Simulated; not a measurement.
# Zn2Al4N8, r2SCAN: a self-consistent calculation at fixed positions

Program: an electronic-structure code (development build), plane waves with its own PAW datasets. The cell is a crystal's, with a point defect. It was generated, and needn't be a real material.

## Input

Lengths are in Å, energies in eV and positions fractional. Keys for the starting density, mixing and convergence are left out.

```yaml
crystal:
  lattice:
    - [0.00599, 4.055057, 4.105808]
    - [4.081569, 0.010205, 4.101593]
    - [4.10886, 4.078134, -0.017086]
  atoms:
    - { symbol: Zn, position: [0.091202, 0.159799, 0.122569] }
    - { symbol: Al, position: [0.881302, 0.855282, 0.894172] }
    - { symbol: Al, position: [0.51286, 0.479945, 0.491288] }
    - { symbol: Zn, position: [0.992462, 0.477806, 0.495547] }
    - { symbol: Al, position: [0.55048, 0.483995, 0.961031] }
    - { symbol: Al, position: [0.530531, 0.045134, 0.493219] }
    - { symbol: "N", position: [0.258206, 0.301196, 0.271128] }
    - { symbol: "N", position: [0.347293, 0.672621, 0.715657] }
    - { symbol: "N", position: [0.274828, 0.248533, 0.696099] }
    - { symbol: "N", position: [0.751198, 0.312238, 0.668294] }
    - { symbol: "N", position: [0.680592, 0.261157, 0.266828] }
    - { symbol: "N", position: [0.732608, 0.720029, 0.749748] }
    - { symbol: "N", position: [0.264431, 0.747089, 0.251443] }
    - { symbol: "N", position: [0.768522, 0.730374, 0.263476] }
kpoints:
  mp_grid: { grid: [4, 4, 4], shift: [0.5, 0.5, 0.5] }
magnetization:
  spin_polarized: false
scf:
  occupations: { method: cold, width: 0.0144 }
  lower_state_search: "off"
hamiltonian:
  pseudopotentials: { kind: paw }
  xc: r2scan
basis:
  ecutwfc: 500
```

## Result

- Free energy: -11883.0976 eV per cell, -848.7927 eV per atom (its zero depends on the PAW datasets)
- Energy extrapolated to zero smearing: -11883.0975 eV per cell
- Valence electrons: 76
- k-points at the start of the run: 32
- Spin: not polarised

Electrons near each atom are the smooth valence density's integral over a sphere (radii in Å: Zn 1.40, Al 1.40, N 1.02). The spheres may overlap, only waves up to 11 Å⁻¹ are summed, and the values aren't ionic charges.

| Atom | Electrons |
|---|---|
| Zn 1 | 11.78 |
| Al 2 | 2.72 |
| Al 3 | 4.83 |
| Zn 4 | 13.60 |
| Al 5 | 4.24 |
| Al 6 | 4.87 |
| N 7 | 4.94 |
| N 8 | 4.92 |
| N 9 | 5.01 |
| N 10 | 5.19 |
| N 11 | 5.35 |
| N 12 | 5.04 |
| N 13 | 4.66 |
| N 14 | 4.97 |

Long-wave Fourier components of the smooth valence density, as its integral over the cell times exp(-iG·r), in electrons:

| h k l | d, Å | Re | Im |
|---|---|---|---|
| 0 0 1 | 4.747 | -9.24 | -7.02 |
| 1 1 1 | 4.721 | 7.55 | -5.11 |
| 1 0 0 | 4.711 | 9.53 | -2.55 |
| 0 1 0 | 4.705 | -12.0 | -9.60 |
| 1 1 0 | 4.112 | -8.29 | -10.0 |
| 0 1 1 | 4.092 | 7.53 | -5.42 |
| 1 0 1 | 4.061 | -5.76 | -10.8 |
| 1 0 -1 | 2.908 | 2.20 | 2.68 |
| 1 1 2 | 2.894 | -16.3 | -4.73 |
| 0 1 -1 | 2.894 | 17.4 | 3.56 |
| 1 2 1 | 2.893 | -16.8 | -6.81 |
| 2 1 1 | 2.885 | -2.60 | 1.67 |
| 1 -1 0 | 2.871 | 2.39 | 3.40 |
| 1 1 -1 | 2.483 | 8.15 | -3.73 |

This state isn't known to be the ground state.
